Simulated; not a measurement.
# ScAu, PBE with spin-orbit coupling: a self-consistent calculation at fixed positions

Program: an electronic-structure code (development build), plane waves with its own PAW datasets. The cell matches entry 1510291 of the Crystallography Open Database, at 0.984 times its volume per atom.

## Input

Lengths are in Å, energies in eV and positions fractional. Keys for the starting density, mixing and convergence are left out.

```yaml
crystal:
  lattice:
    - [3.352223, 0.0, 0.0]
    - [0.0, 3.352223, 0.0]
    - [0.0, 0.0, 3.352223]
  atoms:
    - { symbol: Sc, position: [0.5, 0.5, 0.5] }
    - { symbol: Au, position: [0.0, 0.0, 0.0] }
kpoints:
  mp_grid: { grid: [5, 5, 5], shift: [0.5, 0.5, 0.5] }
magnetization:
  noncollinear: true
  spin_orbit: true
scf:
  occupations: { method: gaussian, width: 0.2318 }
hamiltonian:
  pseudopotentials: { kind: paw_fr }
  xc: pbe
basis:
  ecutwfc: 420
```

## Result

- Free energy: -15324.2853 eV per cell, -7662.1427 eV per atom (its zero depends on the PAW datasets)
- Energy extrapolated to zero smearing: -15324.2508 eV per cell
- Valence electrons: 30
- k-points at the start of the run: 10
- Spin: spinor wavefunctions, with every site's spin moment under 0.01 μB

Electrons near each atom are the smooth valence density's integral over a sphere (radii in Å: Sc 1.40, Au 1.40). The spheres may overlap, only waves up to 11 Å⁻¹ are summed, and the values aren't ionic charges.

| Atom | Electrons |
|---|---|
| Sc 1 | 9.57 |
| Au 2 | 17.96 |

Long-wave Fourier components of the smooth valence density, as its integral over the cell times exp(-iG·r), in electrons:

| h k l | d, Å | Re | Im |
|---|---|---|---|
| 0 0 1 | 3.352 | 5.94 | 0.00 |
| 0 1 0 | 3.352 | 5.94 | 0.00 |
| 1 0 0 | 3.352 | 5.94 | 0.00 |
| 0 1 1 | 2.370 | 14.0 | 0.00 |
| 0 1 -1 | 2.370 | 14.0 | 0.00 |
| 1 0 1 | 2.370 | 14.0 | 0.00 |
| 1 0 -1 | 2.370 | 14.0 | 0.00 |
| 1 1 0 | 2.370 | 14.0 | 0.00 |
| 1 -1 0 | 2.370 | 14.0 | 0.00 |
| 1 1 1 | 1.935 | 2.61 | 0.00 |
| 1 1 -1 | 1.935 | 2.61 | 0.00 |
| 1 -1 1 | 1.935 | 2.61 | 0.00 |
| 1 -1 -1 | 1.935 | 2.61 | 0.00 |
| 0 0 2 | 1.676 | 7.96 | 0.00 |

This state isn't known to be the ground state.
